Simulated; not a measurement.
# Ir4Lu4Ge4, PBE: a self-consistent calculation at fixed positions

Program: an electronic-structure code (development build), plane waves with its own PAW datasets. The cell is disordered. It was generated, and needn't be a real material.

## Input

Lengths are in Å, energies in eV and positions fractional. Keys for the starting density, mixing and convergence are left out.

```yaml
crystal:
  lattice:
    - [3.947439, 0.563978, -0.175045]
    - [0.064172, 6.717297, 0.123579]
    - [0.771023, -0.140107, 7.993723]
  atoms:
    - { symbol: Ir, position: [0.058204, 0.092498, 0.288551] }
    - { symbol: Ir, position: [0.66909, 0.983915, 0.802603] }
    - { symbol: Ir, position: [0.46451, 0.732675, 0.618878] }
    - { symbol: Ir, position: [0.611935, 0.379278, 0.403862] }
    - { symbol: Lu, position: [0.598147, 0.32551, 0.06502] }
    - { symbol: Lu, position: [0.996436, 0.690607, 0.383535] }
    - { symbol: Lu, position: [0.131833, 0.715557, 0.012814] }
    - { symbol: Lu, position: [0.235871, 0.398006, 0.744007] }
    - { symbol: Ge, position: [0.930986, 0.149692, 0.582642] }
    - { symbol: Ge, position: [0.131883, 0.093451, 0.936013] }
    - { symbol: Ge, position: [0.468009, 0.0509, 0.493834] }
    - { symbol: Ge, position: [0.608748, 0.940927, 0.182699] }
kpoints:
  mp_grid: { grid: [5, 3, 3], shift: [0.5, 0.0, 0.0] }
magnetization:
  spin_polarized: false
scf:
  occupations: { method: fermi_dirac }
  lower_state_search: "off"
hamiltonian:
  pseudopotentials: { kind: paw }
  xc: pbe
basis:
  ecutwfc: 420
```

## Result

- Free energy: -123848.7493 eV per cell, -10320.7291 eV per atom (its zero depends on the PAW datasets)
- Energy extrapolated to zero smearing: -123848.6363 eV per cell
- Valence electrons: 224
- k-points at the start of the run: 23
- Spin: not polarised

Electrons near each atom are the smooth valence density's integral over a sphere (radii in Å: Ir 1.40, Lu 1.40, Ge 1.40). The spheres may overlap, only waves up to 11 Å⁻¹ are summed, and the values aren't ionic charges.

| Atom | Electrons |
|---|---|
| Ir 1 | 16.45 |
| Ir 2 | 16.34 |
| Ir 3 | 16.18 |
| Ir 4 | 16.22 |
| Lu 5 | 23.15 |
| Lu 6 | 23.14 |
| Lu 7 | 23.11 |
| Lu 8 | 23.19 |
| Ge 9 | 14.05 |
| Ge 10 | 13.67 |
| Ge 11 | 14.07 |
| Ge 12 | 13.55 |

Long-wave Fourier components of the smooth valence density, as its integral over the cell times exp(-iG·r), in electrons:

| h k l | d, Å | Re | Im |
|---|---|---|---|
| 0 0 1 | 8.022 | -3.65 | -2.90 |
| 0 1 0 | 6.643 | 15.3 | -9.33 |
| 0 1 -1 | 5.131 | -7.35 | 1.13 |
| 0 1 1 | 5.102 | 8.25 | -7.59 |
| 0 0 2 | 4.011 | 17.1 | 4.29 |
| 1 0 0 | 3.942 | 0.80 | -9.38 |
| 1 1 0 | 3.638 | 13.7 | 34.4 |
| 1 0 1 | 3.608 | 22.6 | -18.6 |
| 1 0 -1 | 3.471 | -20.6 | -0.82 |
| 0 1 -2 | 3.442 | 3.21 | 7.61 |
| 0 1 2 | 3.425 | -9.79 | 8.57 |
| 1 1 1 | 3.367 | 17.3 | 0.49 |
| 0 2 0 | 3.321 | -13.9 | -5.31 |
| 1 1 -1 | 3.261 | 13.6 | 32.6 |

This state isn't known to be the ground state.
